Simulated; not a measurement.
# Se4, r2SCAN: a self-consistent calculation at fixed positions

Program: an electronic-structure code (development build), plane waves with its own PAW datasets. The cell is a known structure type with other elements put in, then strained and with its atoms displaced. It was generated, and needn't be a real material.

## Input

Lengths are in Å, energies in eV and positions fractional. Keys for the starting density, mixing and convergence are left out.

```yaml
crystal:
  lattice:
    - [-3.87686, -0.008046, -0.001692]
    - [-0.009864, -4.728598, 0.003125]
    - [1.940984, 0.000175, 5.864297]
  atoms:
    - { symbol: Se, position: [0.062351, 0.903806, 0.17375] }
    - { symbol: Se, position: [0.598469, 0.582708, 0.216535] }
    - { symbol: Se, position: [0.893912, 0.109379, 0.799498] }
    - { symbol: Se, position: [0.387159, 0.387009, 0.766359] }
kpoints:
  mp_grid: { grid: [5, 4, 3], shift: [0.0, 0.5, 0.5] }
magnetization:
  spin_polarized: false
scf:
  occupations: { method: fermi_dirac, width: 0.0164 }
  lower_state_search: "off"
hamiltonian:
  pseudopotentials: { kind: paw }
  xc: r2scan
basis:
  ecutwfc: 500
```

## Result

- Free energy: -21909.8163 eV per cell, -5477.4541 eV per atom (its zero depends on the PAW datasets)
- Energy extrapolated to zero smearing: -21909.8137 eV per cell
- Valence electrons: 64
- k-points at the start of the run: 30
- Spin: not polarised

Electrons near each atom are the smooth valence density's integral over a sphere (radii in Å: Se 1.40). The spheres may overlap, only waves up to 11 Å⁻¹ are summed, and the values aren't ionic charges.

| Atom | Electrons |
|---|---|
| Se 1 | 14.99 |
| Se 2 | 14.89 |
| Se 3 | 15.12 |
| Se 4 | 15.05 |

Long-wave Fourier components of the smooth valence density, as its integral over the cell times exp(-iG·r), in electrons:

| h k l | d, Å | Re | Im |
|---|---|---|---|
| 0 0 1 | 5.863 | 15.2 | 1.15 |
| 0 1 0 | 4.729 | -0.51 | -2.96 |
| 0 1 1 | 3.683 | 31.4 | 2.48 |
| 1 0 -1 | 3.682 | 1.54 | 1.22 |
| 1 0 0 | 3.680 | 1.61 | 2.01 |
| 0 1 -1 | 3.678 | -22.9 | 0.05 |
| 0 0 2 | 2.932 | -34.7 | -4.65 |
| 1 1 0 | 2.910 | 27.0 | 2.87 |
| 1 1 -1 | 2.910 | 26.9 | 1.91 |
| 1 -1 -1 | 2.900 | 25.3 | 1.52 |
| 1 -1 0 | 2.898 | 29.3 | 0.42 |
| 1 0 -2 | 2.754 | 6.38 | -0.57 |
| 1 0 1 | 2.751 | 7.25 | 0.35 |
| 0 1 2 | 2.493 | 15.2 | 3.34 |

This state isn't known to be the ground state.
